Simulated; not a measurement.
# Hg2La2Cs2Se6S, PBEsol: a self-consistent calculation at fixed positions

Program: an electronic-structure code (development build), plane waves with its own PAW datasets. The cell is a crystal's, with a point defect. It was generated, and needn't be a real material.

## Input

Lengths are in Å, energies in eV and positions fractional. Keys for the starting density, mixing and convergence are left out.

```yaml
crystal:
  lattice:
    - [4.343669, -0.037267, -0.01737]
    - [2.238437, -8.091291, 0.167506]
    - [0.045022, 0.255532, -11.643604]
  atoms:
    - { symbol: Hg, position: [0.447325, 0.088455, 0.747798] }
    - { symbol: Hg, position: [0.528553, 0.918658, 0.246696] }
    - { symbol: La, position: [0.007225, 0.00047, 0.002655] }
    - { symbol: La, position: [0.017067, 0.999828, 0.502691] }
    - { symbol: Cs, position: [0.73763, 0.513355, 0.751715] }
    - { symbol: Cs, position: [0.24242, 0.479179, 0.241964] }
    - { symbol: Se, position: [0.384234, 0.254538, 0.940618] }
    - { symbol: Se, position: [0.614664, 0.755053, 0.444097] }
    - { symbol: Se, position: [0.641905, 0.736558, 0.056728] }
    - { symbol: Se, position: [0.379233, 0.252764, 0.545446] }
    - { symbol: Se, position: [0.065706, 0.866488, 0.74982] }
    - { symbol: Se, position: [0.938779, 0.1304, 0.24918] }
    - { symbol: S, position: [0.061187, 0.666554, 0.532093] }
kpoints:
  mp_grid: { grid: [4, 3, 2], shift: [0.5, 0.5, 0.0] }
magnetization:
  spin_polarized: false
scf:
  occupations: { method: fermi_dirac }
  lower_state_search: "off"
hamiltonian:
  pseudopotentials: { kind: paw }
  xc: pbesol
basis:
  ecutwfc: 420
```

## Result

- Free energy: -84274.2991 eV per cell, -6482.6384 eV per atom (its zero depends on the PAW datasets)
- Energy extrapolated to zero smearing: -84274.2952 eV per cell
- Valence electrons: 182
- k-points at the start of the run: 12
- Spin: not polarised

Electrons near each atom are the smooth valence density's integral over a sphere (radii in Å: Hg 1.40, La 1.40, Cs 1.40, Se 1.40, S 1.32). The spheres may overlap, only waves up to 11 Å⁻¹ are summed, and the values aren't ionic charges.

| Atom | Electrons |
|---|---|
| Hg 1 | 18.57 |
| Hg 2 | 18.61 |
| La 3 | 8.14 |
| La 4 | 8.24 |
| Cs 5 | 6.69 |
| Cs 6 | 6.69 |
| Se 7 | 15.02 |
| Se 8 | 15.22 |
| Se 9 | 14.99 |
| Se 10 | 14.97 |
| Se 11 | 14.98 |
| Se 12 | 15.01 |
| S 13 | 5.39 |

Long-wave Fourier components of the smooth valence density, as its integral over the cell times exp(-iG·r), in electrons:

| h k l | d, Å | Re | Im |
|---|---|---|---|
| 0 0 1 | 11.635 | -5.31 | 0.48 |
| 0 1 0 | 8.066 | 51.7 | 3.62 |
| 0 1 -1 | 6.769 | -13.5 | -2.59 |
| 0 1 1 | 6.497 | 14.2 | -4.75 |
| 0 0 2 | 5.817 | -11.3 | -2.55 |
| 0 1 -2 | 4.820 | -28.0 | 2.65 |
| 0 1 2 | 4.623 | -21.1 | 3.76 |
| 1 1 0 | 4.212 | -30.6 | 2.34 |
| 1 0 0 | 4.176 | -27.0 | -3.98 |
| 0 2 0 | 4.033 | -19.3 | -3.73 |
| 1 1 -1 | 3.965 | 23.4 | -3.92 |
| 1 1 1 | 3.956 | -22.2 | -1.77 |
| 1 0 1 | 3.955 | 18.3 | 4.25 |
| 1 0 -1 | 3.906 | -22.3 | 3.06 |

This state isn't known to be the ground state.
